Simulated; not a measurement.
# Zn4IO6, r2SCAN: a self-consistent calculation at fixed positions

Program: an electronic-structure code (development build), plane waves with its own PAW datasets. The cell is a crystal's, with a point defect. It was generated, and needn't be a real material.

## Input

Lengths are in Å, energies in eV and positions fractional. Keys for the starting density, mixing and convergence are left out.

```yaml
crystal:
  lattice:
    - [5.848626, 0.047702, 0.027172]
    - [0.084676, 10.333515, 0.013339]
    - [0.017097, 0.004728, 3.62988]
  atoms:
    - { symbol: Zn, position: [0.18712, 0.559947, 0.996051] }
    - { symbol: Zn, position: [0.798613, 0.44509, 0.002387] }
    - { symbol: Zn, position: [0.815423, 0.055732, 0.987373] }
    - { symbol: Zn, position: [0.183247, 0.945725, 0.008468] }
    - { symbol: I, position: [0.543467, 0.752, 0.478956] }
    - { symbol: O, position: [0.504364, 0.123164, 0.872732] }
    - { symbol: O, position: [0.505042, 0.863346, 0.858275] }
    - { symbol: O, position: [0.500417, 0.622346, 0.856369] }
    - { symbol: O, position: [0.507387, 0.373862, 0.900673] }
    - { symbol: O, position: [0.722595, 0.251366, 0.428749] }
    - { symbol: O, position: [0.276426, 0.747275, 0.431957] }
kpoints:
  mp_grid: { grid: [3, 2, 5], shift: [0.5, 0.5, 0.5] }
magnetization:
  spin_polarized: false
scf:
  occupations: { method: fermi_dirac, width: 0.0273 }
  lower_state_search: "off"
hamiltonian:
  pseudopotentials: { kind: paw }
  xc: r2scan
total_charge: 1
basis:
  ecutwfc: 500
```

## Result

- Free energy: -24223.5946 eV per cell, -2202.1450 eV per atom (its zero depends on the PAW datasets)
- Energy extrapolated to zero smearing: -24223.5807 eV per cell
- Valence electrons: 100
- k-points at the start of the run: 15
- Spin: not polarised

Electrons near each atom are the smooth valence density's integral over a sphere (radii in Å: Zn 1.40, I 1.40, O 0.95). The spheres may overlap, only waves up to 11 Å⁻¹ are summed, and the values aren't ionic charges.

| Atom | Electrons |
|---|---|
| Zn 1 | 10.92 |
| Zn 2 | 11.06 |
| Zn 3 | 10.99 |
| Zn 4 | 10.88 |
| I 5 | 16.61 |
| O 6 | 5.26 |
| O 7 | 5.80 |
| O 8 | 5.71 |
| O 9 | 5.27 |
| O 10 | 5.15 |
| O 11 | 6.06 |

Long-wave Fourier components of the smooth valence density, as its integral over the cell times exp(-iG·r), in electrons:

| h k l | d, Å | Re | Im |
|---|---|---|---|
| 0 1 0 | 10.332 | -0.14 | 16.2 |
| 1 0 0 | 5.848 | -21.9 | 4.60 |
| 0 2 0 | 5.166 | 6.31 | -0.47 |
| 1 1 0 | 5.125 | 21.6 | -13.0 |
| 1 -1 0 | 5.054 | -18.8 | 12.3 |
| 1 2 0 | 3.904 | 23.3 | -3.20 |
| 1 -2 0 | 3.841 | 25.6 | -1.45 |
| 0 0 1 | 3.630 | 30.2 | 8.77 |
| 0 3 0 | 3.444 | 0.07 | -11.3 |
| 0 1 1 | 3.427 | 0.04 | -10.8 |
| 0 1 -1 | 3.422 | -0.92 | -11.6 |
| 1 0 1 | 3.097 | 10.9 | -12.8 |
| 1 0 -1 | 3.071 | 12.0 | 9.11 |
| 1 3 0 | 2.989 | 22.8 | 9.71 |

This state isn't known to be the ground state.
